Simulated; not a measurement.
# ZnTb, HSE06: a self-consistent calculation at fixed positions

Program: an electronic-structure code (development build), plane waves with its own PAW datasets. The cell matches entry 1540130 of the Crystallography Open Database, at 1.019 times its volume per atom.

## Input

Lengths are in Å, energies in eV and positions fractional. Keys for the starting density, mixing and convergence are left out.

```yaml
crystal:
  lattice:
    - [3.59881249, 0.0, 0.0]
    - [0.0, 3.59881249, 0.0]
    - [0.0, 0.0, 3.59881249]
  atoms:
    - { symbol: Zn, position: [0.5, 0.5, 0.5] }
    - { symbol: Tb, position: [0.0, 0.0, 0.0], spin: 6.0 }
kpoints:
  mp_grid: { grid: [3, 3, 3], shift: [0, 0, 0] }
magnetization:
  spin_polarized: true
scf:
  occupations: { method: fermi_dirac }
hamiltonian:
  pseudopotentials: { kind: paw }
  xc: hse06
basis:
  ecutwfc: 420
```

## Result

The hybrid ran on the mesh above. Its free energy and density were then corrected to a 5×5×5 mesh, by adding the change that a PBE run showed between the two meshes.

- Free energy: -13265.1991 eV per cell, -6632.5996 eV per atom (its zero depends on the PAW datasets)
- Valence electrons: 31
- k-points at the start of the run: 4
- Spin: collinear
- Total spin moment of the cell: about 6.7 μB

Electrons near each atom are the smooth valence density's integral over a sphere (radii in Å: Zn 1.40, Tb 1.40). The spheres may overlap, only waves up to 11 Å⁻¹ are summed, and the values aren't ionic charges. The spin moments are the program's own, from other spheres that don't overlap.

| Atom | Electrons | Spin moment, μB |
|---|---|---|
| Zn 1 | 11.20 | 0.06 |
| Tb 2 | 16.70 | 6.16 |

Long-wave Fourier components of the smooth valence density, as its integral over the cell times exp(-iG·r), in electrons:

| h k l | d, Å | Re | Im |
|---|---|---|---|
| 0 0 1 | 3.599 | 3.67 | 0.00 |
| 0 1 0 | 3.599 | 3.67 | 0.00 |
| 1 0 0 | 3.599 | 3.67 | 0.00 |
| 0 1 1 | 2.545 | 17.5 | 0.00 |
| 0 1 -1 | 2.545 | 17.5 | 0.00 |
| 1 0 1 | 2.545 | 17.5 | 0.00 |
| 1 0 -1 | 2.545 | 17.5 | 0.00 |
| 1 1 0 | 2.545 | 17.5 | 0.00 |
| 1 -1 0 | 2.545 | 17.5 | 0.00 |
| 1 1 1 | 2.078 | 1.53 | 0.00 |
| 1 1 -1 | 2.078 | 1.53 | 0.00 |
| 1 -1 1 | 2.078 | 1.53 | 0.00 |
| 1 -1 -1 | 2.078 | 1.53 | 0.00 |
| 0 0 2 | 1.799 | 12.4 | 0.00 |

This state isn't known to be the ground state. A hybrid can settle in a wrong state on a partly filled d or f shell, so these values are doubtful.
